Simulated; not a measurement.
# Pd4Sb4Se3, r2SCAN: a self-consistent calculation at fixed positions

Program: an electronic-structure code (development build), plane waves with its own PAW datasets. The cell is a crystal's, with a point defect. It was generated, and needn't be a real material.

## Input

Lengths are in Å, energies in eV and positions fractional. Keys for the starting density, mixing and convergence are left out.

```yaml
crystal:
  lattice:
    - [5.953875, -0.009447, -0.156162]
    - [-0.009447, 6.345643, -0.095786]
    - [-0.156162, -0.095786, 6.062163]
  atoms:
    - { symbol: Pd, position: [0.995847, 0.017319, 0.981186] }
    - { symbol: Pd, position: [0.478523, 0.02889, 0.51735] }
    - { symbol: Pd, position: [0.495385, 0.528485, 0.010189] }
    - { symbol: Pd, position: [0.013706, 0.498544, 0.500809] }
    - { symbol: Sb, position: [0.63339, 0.635384, 0.615183] }
    - { symbol: Sb, position: [0.897712, 0.395793, 0.116618] }
    - { symbol: Sb, position: [0.157614, 0.839696, 0.342705] }
    - { symbol: Sb, position: [0.374857, 0.089928, 0.873157] }
    - { symbol: Se, position: [0.337961, 0.404512, 0.38194] }
    - { symbol: Se, position: [0.122931, 0.621144, 0.869046] }
    - { symbol: Se, position: [0.889785, 0.126963, 0.622568] }
kpoints:
  mp_grid: { grid: [3, 3, 3], shift: [0.5, 0.5, 0.0] }
magnetization:
  spin_polarized: false
scf:
  occupations: { method: fermi_dirac }
  lower_state_search: "off"
hamiltonian:
  pseudopotentials: { kind: paw }
  xc: r2scan
basis:
  ecutwfc: 500
```

## Result

- Free energy: -70373.7883 eV per cell, -6397.6171 eV per atom (its zero depends on the PAW datasets)
- Energy extrapolated to zero smearing: -70373.7157 eV per cell
- Valence electrons: 180
- k-points at the start of the run: 14
- Spin: not polarised

Electrons near each atom are the smooth valence density's integral over a sphere (radii in Å: Pd 1.40, Sb 1.40, Se 1.40). The spheres may overlap, only waves up to 11 Å⁻¹ are summed, and the values aren't ionic charges.

| Atom | Electrons |
|---|---|
| Pd 1 | 17.61 |
| Pd 2 | 17.69 |
| Pd 3 | 17.43 |
| Pd 4 | 18.02 |
| Sb 5 | 13.16 |
| Sb 6 | 13.30 |
| Sb 7 | 13.25 |
| Sb 8 | 13.28 |
| Se 9 | 15.46 |
| Se 10 | 15.34 |
| Se 11 | 15.18 |

Long-wave Fourier components of the smooth valence density, as its integral over the cell times exp(-iG·r), in electrons:

| h k l | d, Å | Re | Im |
|---|---|---|---|
| 0 1 0 | 6.343 | -13.3 | -4.64 |
| 0 0 1 | 6.054 | -9.28 | 11.9 |
| 1 0 0 | 5.948 | 13.4 | -19.1 |
| 0 1 -1 | 4.449 | -0.12 | -12.7 |
| 1 0 -1 | 4.358 | 17.0 | -0.17 |
| 1 -1 0 | 4.348 | -6.74 | -0.75 |
| 1 1 0 | 4.330 | 7.68 | -1.28 |
| 0 1 1 | 4.313 | -4.76 | 14.6 |
| 1 0 1 | 4.136 | -2.34 | -4.56 |
| 1 1 -1 | 3.624 | 28.4 | 1.00 |
| 1 -1 -1 | 3.560 | 25.4 | -5.67 |
| 1 -1 1 | 3.504 | 14.5 | -7.60 |
| 1 1 1 | 3.427 | 31.3 | -12.2 |
| 0 2 0 | 3.172 | 52.3 | -23.2 |

This state isn't known to be the ground state.
